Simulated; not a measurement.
# C5H8, r2SCAN: a self-consistent calculation at fixed positions

Program: an electronic-structure code (development build), plane waves with its own PAW datasets. The system is an isolated atom, molecule or cluster in a periodic box.

## Input

Lengths are in Å, energies in eV and positions fractional. Keys for the starting density, mixing and convergence are left out.

```yaml
crystal:
  lattice:
    - [11.594756, 0.0, 0.0]
    - [0.0, 14.235516, 0.0]
    - [0.0, 0.0, 10.537875]
  atoms:
    - { symbol: C, position: [0.423930771, 0.326214313, 0.565096333] }
    - { symbol: C, position: [0.482365208, 0.41968063, 0.562538871] }
    - { symbol: C, position: [0.524245306, 0.496545435, 0.548474975] }
    - { symbol: C, position: [0.585413618, 0.589867607, 0.536696086] }
    - { symbol: C, position: [0.496396542, 0.655383703, 0.45646084] }
    - { symbol: H, position: [0.472929653, 0.27330726, 0.630791789] }
    - { symbol: H, position: [0.335554268, 0.331926824, 0.597024889] }
    - { symbol: H, position: [0.416507045, 0.285369078, 0.466267033] }
    - { symbol: H, position: [0.599381984, 0.617328222, 0.627788738] }
    - { symbol: H, position: [0.664445732, 0.577812782, 0.474618351] }
    - { symbol: H, position: [0.404538875, 0.646483652, 0.513172061] }
    - { symbol: H, position: [0.490518229, 0.633739017, 0.369208211] }
    - { symbol: H, position: [0.526479794, 0.72669274, 0.464930492] }
kpoints:
  mp_grid: { grid: [1, 1, 1], shift: [0.0, 0.0, 0.0] }
magnetization:
  spin_polarized: false
scf:
  occupations: { method: fermi_dirac }
  lower_state_search: "off"
hamiltonian:
  pseudopotentials: { kind: paw }
  xc: r2scan
basis:
  ecutwfc: 500
```

## Result

- Free energy: -1384.3689 eV per cell, -106.4899 eV per atom (its zero depends on the PAW datasets)
- Energy extrapolated to zero smearing: -1384.3689 eV per cell
- Valence electrons: 28
- k-points at the start of the run: 1
- Spin: not polarised

Electrons near each atom are the smooth valence density's integral over a sphere (radii in Å: C 1.06, H 0.66). The spheres may overlap, only waves up to 11 Å⁻¹ are summed, and the values aren't ionic charges.

| Atom | Electrons |
|---|---|
| C 1 | 4.46 |
| C 2 | 4.57 |
| C 3 | 4.56 |
| C 4 | 4.52 |
| C 5 | 4.53 |
| H 6 | 0.78 |
| H 7 | 0.89 |
| H 8 | 0.76 |
| H 9 | 0.93 |
| H 10 | 0.82 |
| H 11 | 0.74 |
| H 12 | 1.04 |
| H 13 | 0.90 |

Long-wave Fourier components of the smooth valence density, as its integral over the cell times exp(-iG·r), in electrons:

| h k l | d, Å | Re | Im |
|---|---|---|---|
| 0 1 0 | 14.236 | -18.5 | 0.67 |
| 1 0 0 | 11.595 | -24.6 | -0.27 |
| 0 0 1 | 10.538 | -24.7 | 4.74 |
| 1 1 0 | 8.990 | 11.9 | -2.05 |
| 1 -1 0 | 8.990 | 20.6 | -0.41 |
| 0 1 1 | 8.470 | 20.1 | -4.44 |
| 0 1 -1 | 8.470 | 12.8 | 2.56 |
| 1 0 1 | 7.798 | 22.1 | -3.86 |
| 1 0 -1 | 7.798 | 21.2 | 4.07 |
| 0 2 0 | 7.118 | 1.02 | -2.61 |
| 1 1 1 | 6.839 | -13.9 | 3.74 |
| 1 1 -1 | 6.839 | -7.45 | 0.61 |
| 1 -1 1 | 6.839 | -14.8 | 4.65 |
| 1 -1 -1 | 6.839 | -21.6 | -4.32 |

This state isn't known to be the ground state.
